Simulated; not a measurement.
# Si4Al4Sr6, a composed functional: a self-consistent calculation at fixed positions

Program: an electronic-structure code (development build), plane waves with its own PAW datasets. The cell is a slab in vacuum. It was generated, and needn't be a real material.

## Input

Lengths are in Å, energies in eV and positions fractional. Keys for the starting density, mixing and convergence are left out.

```yaml
crystal:
  lattice:
    - [3.927398, 0.0, 0.0]
    - [0.021709, -19.850152, 0.0]
    - [0.0, 0.0, 12.570692]
  atoms:
    - { symbol: Si, position: [0.322197, 0.320802, 0.019211] }
    - { symbol: Si, position: [0.805142, 0.863073, 0.180813] }
    - { symbol: Si, position: [0.816147, 0.54671, 0.032917] }
    - { symbol: Si, position: [0.31694, 0.093065, 0.203231] }
    - { symbol: Al, position: [0.815049, 0.261548, 0.069649] }
    - { symbol: Al, position: [0.320974, 0.805435, 0.231319] }
    - { symbol: Al, position: [0.826302, 0.153223, 0.151143] }
    - { symbol: Al, position: [0.298031, 0.696629, 0.321471] }
    - { symbol: Sr, position: [0.825901, 0.704383, 0.106274] }
    - { symbol: Sr, position: [0.32748, 0.253538, 0.278211] }
    - { symbol: Sr, position: [0.826999, 0.010149, 0.064334] }
    - { symbol: Sr, position: [0.304686, 0.553862, 0.235901] }
    - { symbol: Sr, position: [0.811787, 0.402905, 0.153884] }
    - { symbol: Sr, position: [0.311677, 0.945577, 0.320237] }
kpoints:
  mp_grid: { grid: [5, 1, 1], shift: [0.0, 0.5, 0.0] }
magnetization:
  spin_polarized: false
scf:
  occupations: { method: fermi_dirac, width: 0.0177 }
  lower_state_search: "off"
hamiltonian:
  pseudopotentials: { kind: paw }
  xc: { exchange: r2scan, correlation: pbe }
basis:
  ecutwfc: 500
```

## Result

- Free energy: -26038.9306 eV per cell, -1859.9236 eV per atom (its zero depends on the PAW datasets)
- Energy extrapolated to zero smearing: -26038.9191 eV per cell
- Valence electrons: 88
- k-points at the start of the run: 3
- Spin: not polarised

Electrons near each atom are the smooth valence density's integral over a sphere (radii in Å: Si 1.40, Al 1.40, Sr 1.40). The spheres may overlap, only waves up to 11 Å⁻¹ are summed, and the values aren't ionic charges.

| Atom | Electrons |
|---|---|
| Si 1 | 3.28 |
| Si 2 | 3.40 |
| Si 3 | 2.83 |
| Si 4 | 3.37 |
| Al 5 | 2.33 |
| Al 6 | 2.36 |
| Al 7 | 2.33 |
| Al 8 | 1.87 |
| Sr 9 | 8.03 |
| Sr 10 | 8.03 |
| Sr 11 | 8.05 |
| Sr 12 | 8.05 |
| Sr 13 | 8.09 |
| Sr 14 | 8.05 |

Long-wave Fourier components of the smooth valence density, as its integral over the cell times exp(-iG·r), in electrons:

| h k l | d, Å | Re | Im |
|---|---|---|---|
| 0 1 0 | 19.850 | 0.37 | -1.52 |
| 0 0 1 | 12.571 | 30.1 | -61.4 |
| 0 1 1 | 10.620 | -4.12 | -3.08 |
| 0 1 -1 | 10.620 | -4.32 | -1.77 |
| 0 2 0 | 9.925 | 3.34 | 1.89 |
| 0 2 1 | 7.790 | 3.67 | -3.15 |
| 0 2 -1 | 7.790 | 0.29 | -0.23 |
| 0 3 0 | 6.617 | 12.5 | 8.15 |
| 0 0 2 | 6.285 | -17.9 | -22.6 |
| 0 1 2 | 5.992 | 1.61 | 6.17 |
| 0 1 -2 | 5.992 | 1.22 | -5.79 |
| 0 3 1 | 5.855 | 16.0 | -11.9 |
| 0 3 -1 | 5.855 | 0.72 | -3.89 |
| 0 2 2 | 5.310 | -0.96 | -1.84 |

This state isn't known to be the ground state.
